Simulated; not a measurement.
# SnMn3N, HSE06: a self-consistent calculation at fixed positions

Program: an electronic-structure code (development build), plane waves with its own PAW datasets. The cell is strained, with displaced atoms. It was generated, and needn't be a real material.

## Input

Lengths are in Å, energies in eV and positions fractional. Keys for the starting density, mixing and convergence are left out.

```yaml
crystal:
  lattice:
    - [4.047052, 0.015173, -0.032632]
    - [0.015173, 4.093237, 0.012957]
    - [-0.032632, 0.012957, 3.994692]
  atoms:
    - { symbol: Sn, position: [0.048599, 0.023056, 0.006543] }
    - { symbol: Mn, position: [0.978397, 0.528894, 0.583755], spin: 4.5 }
    - { symbol: Mn, position: [0.519191, 0.005597, 0.462933], spin: 4.5 }
    - { symbol: Mn, position: [0.480634, 0.454631, 0.011956], spin: 4.5 }
    - { symbol: "N", position: [0.443299, 0.533782, 0.557062] }
kpoints:
  mp_grid: { grid: [5, 5, 5], shift: [0, 0, 0] }
magnetization:
  spin_polarized: true
scf:
  occupations: { method: methfessel_paxton, width: 0.0221 }
hamiltonian:
  pseudopotentials: { kind: paw }
  xc: hse06
basis:
  ecutwfc: 420
```

## Result

- Free energy: -18105.8434 eV per cell, -3621.1687 eV per atom (its zero depends on the PAW datasets)
- Energy extrapolated to zero smearing: -18105.8434 eV per cell
- Valence electrons: 64
- k-points at the start of the run: 63
- Spin: collinear
- Total spin moment of the cell: about 4.0 μB

Electrons near each atom are the smooth valence density's integral over a sphere (radii in Å: Sn 1.40, Mn 1.40, N 1.02). The spheres may overlap, only waves up to 11 Å⁻¹ are summed, and the values aren't ionic charges. The spin moments are the program's own, from other spheres that don't overlap.

| Atom | Electrons | Spin moment, μB |
|---|---|---|
| Sn 1 | 12.67 | -0.04 |
| Mn 2 | 14.76 | 3.34 |
| Mn 3 | 14.58 | 3.54 |
| Mn 4 | 14.92 | -3.21 |
| N 5 | 5.14 | -0.03 |

Long-wave Fourier components of the smooth valence density, as its integral over the cell times exp(-iG·r), in electrons:

| h k l | d, Å | Re | Im |
|---|---|---|---|
| 0 1 0 | 4.093 | -5.27 | -2.27 |
| 1 0 0 | 4.047 | -6.08 | -2.87 |
| 0 0 1 | 3.994 | -3.65 | 3.34 |
| 1 1 0 | 2.889 | -0.45 | 3.14 |
| 0 1 1 | 2.868 | -1.61 | -14.0 |
| 1 -1 0 | 2.867 | 0.86 | -3.40 |
| 1 0 -1 | 2.866 | 1.69 | -11.6 |
| 0 1 -1 | 2.849 | 1.40 | 2.20 |
| 1 0 1 | 2.820 | 1.23 | 1.84 |
| 1 1 -1 | 2.349 | 26.9 | 0.92 |
| 1 -1 -1 | 2.347 | 27.5 | 0.04 |
| 1 1 1 | 2.333 | 27.0 | -3.59 |
| 1 -1 1 | 2.312 | 28.8 | -4.36 |
| 0 2 0 | 2.046 | 28.5 | -1.55 |

This state isn't known to be the ground state.
